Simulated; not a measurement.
# Fe2Ti2O6, PBE +U: a self-consistent calculation at fixed positions

Program: an electronic-structure code (development build), plane waves with its own PAW datasets. The cell matches entry 9000908 of the Crystallography Open Database, at 1.000 times its volume per atom.

## Input

Lengths are in Å, energies in eV and positions fractional. Keys for the starting density, mixing and convergence are left out.

```yaml
crystal:
  lattice:
    - [2.55898267, 1.47743226, 4.71865365]
    - [-2.55898267, 1.47743226, 4.71865365]
    - [0.0, -2.95485452, 4.71865365]
  atoms:
    - { symbol: Fe, position: [0.3565, 0.3565, 0.3565], spin: 4.0 }
    - { symbol: Fe, position: [0.6435, 0.6435, 0.6435], spin: -4.0 }
    - { symbol: Ti, position: [0.14696, 0.14696, 0.14696], spin: 1.0 }
    - { symbol: Ti, position: [0.85304, 0.85304, 0.85304], spin: -1.0 }
    - { symbol: O, position: [0.56343, 0.95053, 0.22041], spin: 0.0 }
    - { symbol: O, position: [0.22041, 0.56343, 0.95053], spin: 0.0 }
    - { symbol: O, position: [0.95053, 0.22041, 0.56343], spin: 0.0 }
    - { symbol: O, position: [0.43657, 0.04947, 0.77959], spin: 0.0 }
    - { symbol: O, position: [0.77959, 0.43657, 0.04947], spin: 0.0 }
    - { symbol: O, position: [0.04947, 0.77959, 0.43657], spin: 0.0 }
kpoints:
  mp_grid: { grid: [4, 4, 4], shift: [0.0, 0.0, 0.0] }
magnetization:
  spin_polarized: true
scf:
  occupations: { method: fermi_dirac, width: 0.0948 }
hamiltonian:
  pseudopotentials: { kind: paw }
  xc: pbe
  hubbard:
    projectors: all-electron-ortho-atomic
    sites:
      - { species: Fe, l: d, u_eff: 6.5 }
      - { species: Ti, l: d, u_eff: 1.45 }
basis:
  ecutwfc: 420
```

## Result

- Free energy: -17366.7734 eV per cell, -1736.6773 eV per atom (its zero depends on the PAW datasets)
- Energy extrapolated to zero smearing: -17366.7734 eV per cell
- Valence electrons: 92
- k-points at the start of the run: 36 (the crystal's symmetry wasn't imposed)
- Spin: collinear
- Total spin moment of the cell: about 0.0 μB

Electrons near each atom are the smooth valence density's integral over a sphere (radii in Å: Fe 1.40, Ti 1.40, O 0.95). The spheres may overlap, only waves up to 11 Å⁻¹ are summed, and the values aren't ionic charges. The spin moments are the program's own, from other spheres that don't overlap.

| Atom | Electrons | Spin moment, μB |
|---|---|---|
| Fe 1 | 15.31 | 3.45 |
| Fe 2 | 15.31 | -3.45 |
| Ti 3 | 11.96 | -0.01 |
| Ti 4 | 11.96 | 0.01 |
| O 5 | 5.76 | 0.00 |
| O 6 | 5.76 | 0.00 |
| O 7 | 5.76 | 0.00 |
| O 8 | 5.76 | 0.00 |
| O 9 | 5.76 | 0.00 |
| O 10 | 5.76 | 0.00 |

Long-wave Fourier components of the smooth valence density, as its integral over the cell times exp(-iG·r), in electrons:

| h k l | d, Å | Re | Im |
|---|---|---|---|
| 1 1 1 | 4.719 | 3.98 | 0.00 |
| 0 1 0 | 4.230 | -3.25 | 0.00 |
| 1 0 0 | 4.230 | -3.27 | 0.00 |
| 0 0 1 | 4.230 | -3.24 | 0.00 |
| 1 1 0 | 3.756 | -13.4 | 0.00 |
| 0 1 1 | 3.756 | -13.4 | 0.00 |
| 1 0 1 | 3.756 | -13.4 | 0.00 |
| 1 2 1 | 2.766 | -28.3 | 0.00 |
| 2 1 1 | 2.766 | -28.6 | 0.00 |
| 1 1 2 | 2.766 | -28.4 | 0.00 |
| 1 -1 0 | 2.559 | 21.5 | 0.00 |
| 0 1 -1 | 2.559 | 21.4 | 0.00 |
| 1 0 -1 | 2.559 | 21.4 | 0.00 |
| 2 2 1 | 2.386 | 1.68 | 0.00 |

This state isn't known to be the ground state.
